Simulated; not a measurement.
# Sr2Bi4O12, a composed functional: a self-consistent calculation at fixed positions

Program: an electronic-structure code (development build), plane waves with its own PAW datasets. The cell is a slab in vacuum. It was generated, and needn't be a real material.

## Input

Lengths are in Å, energies in eV and positions fractional. Keys for the starting density, mixing and convergence are left out.

```yaml
crystal:
  lattice:
    - [7.611357, 0.0, 0.0]
    - [1.718631, 7.822283, 0.0]
    - [0.0, 0.0, 21.05337755]
  atoms:
    - { symbol: Sr, position: [0.070181, 0.076624, 0.40373569] }
    - { symbol: Sr, position: [0.455771, 0.453074, 0.51724779] }
    - { symbol: Bi, position: [0.605945, 0.935077, 0.46135454] }
    - { symbol: Bi, position: [0.998139, 0.326211, 0.5726473] }
    - { symbol: Bi, position: [0.935127, 0.611497, 0.45659121] }
    - { symbol: Bi, position: [0.3286, 0.998068, 0.57795267] }
    - { symbol: O, position: [0.657145, 0.650639, 0.46457343] }
    - { symbol: O, position: [0.048383, 0.038302, 0.57883074] }
    - { symbol: O, position: [0.966686, 0.327491, 0.47857924] }
    - { symbol: O, position: [0.356747, 0.717447, 0.59188318] }
    - { symbol: O, position: [0.324587, 0.9615, 0.47374558] }
    - { symbol: O, position: [0.718793, 0.350666, 0.59626431] }
    - { symbol: O, position: [0.579941, 0.224293, 0.44271683] }
    - { symbol: O, position: [0.9715, 0.603479, 0.56161883] }
    - { symbol: O, position: [0.883016, 0.885715, 0.45459921] }
    - { symbol: O, position: [0.28874, 0.257663, 0.57432459] }
    - { symbol: O, position: [0.200347, 0.575036, 0.44323188] }
    - { symbol: O, position: [0.609624, 0.985371, 0.55451256] }
kpoints:
  mp_grid: { grid: [3, 3, 1], shift: [0.0, 0.5, 0.0] }
magnetization:
  spin_polarized: false
scf:
  occupations: { method: fermi_dirac }
  lower_state_search: "off"
hamiltonian:
  pseudopotentials: { kind: paw }
  xc: { exchange: { pbe: 0.5, slater: 0.5 }, correlation: pbe }
efield:
  axis: 3
  dipole_correction: true
basis:
  ecutwfc: 420
```

## Result

- Free energy: -62384.8006 eV per cell, -3465.8223 eV per atom (its zero depends on the PAW datasets)
- Energy extrapolated to zero smearing: -62384.6235 eV per cell
- Valence electrons: 152
- k-points at the start of the run: 5
- Spin: not polarised

Electrons near each atom are the smooth valence density's integral over a sphere (radii in Å: Sr 1.40, Bi 1.40, O 0.95). The spheres may overlap, only waves up to 11 Å⁻¹ are summed, and the values aren't ionic charges.

| Atom | Electrons |
|---|---|
| Sr 1 | 7.97 |
| Sr 2 | 8.02 |
| Bi 3 | 13.07 |
| Bi 4 | 12.98 |
| Bi 5 | 13.04 |
| Bi 6 | 12.97 |
| O 7 | 5.54 |
| O 8 | 5.47 |
| O 9 | 5.64 |
| O 10 | 5.34 |
| O 11 | 5.60 |
| O 12 | 5.38 |
| O 13 | 5.39 |
| O 14 | 5.45 |
| O 15 | 5.62 |
| O 16 | 5.62 |
| O 17 | 5.52 |
| O 18 | 5.57 |

Long-wave Fourier components of the smooth valence density, as its integral over the cell times exp(-iG·r), in electrons:

| h k l | d, Å | Re | Im |
|---|---|---|---|
| 0 0 1 | 21.053 | -139 | 9.16 |
| 0 0 2 | 10.527 | 104 | -13.9 |
| 0 1 0 | 7.822 | 9.71 | -4.49 |
| 1 0 0 | 7.434 | 9.19 | -3.18 |
| 0 1 1 | 7.332 | 0.42 | 1.70 |
| 0 1 -1 | 7.332 | -16.2 | 3.79 |
| 0 0 3 | 7.018 | -57.0 | 11.6 |
| 1 0 1 | 7.010 | 0.70 | -0.89 |
| 1 0 -1 | 7.010 | -15.5 | 3.92 |
| 0 1 2 | 6.279 | -12.0 | 2.98 |
| 0 1 -2 | 6.279 | 18.2 | 0.45 |
| 1 1 0 | 6.079 | -24.6 | -16.7 |
| 1 0 2 | 6.072 | -12.0 | 6.30 |
| 1 0 -2 | 6.072 | 17.6 | -0.72 |

This state isn't known to be the ground state.
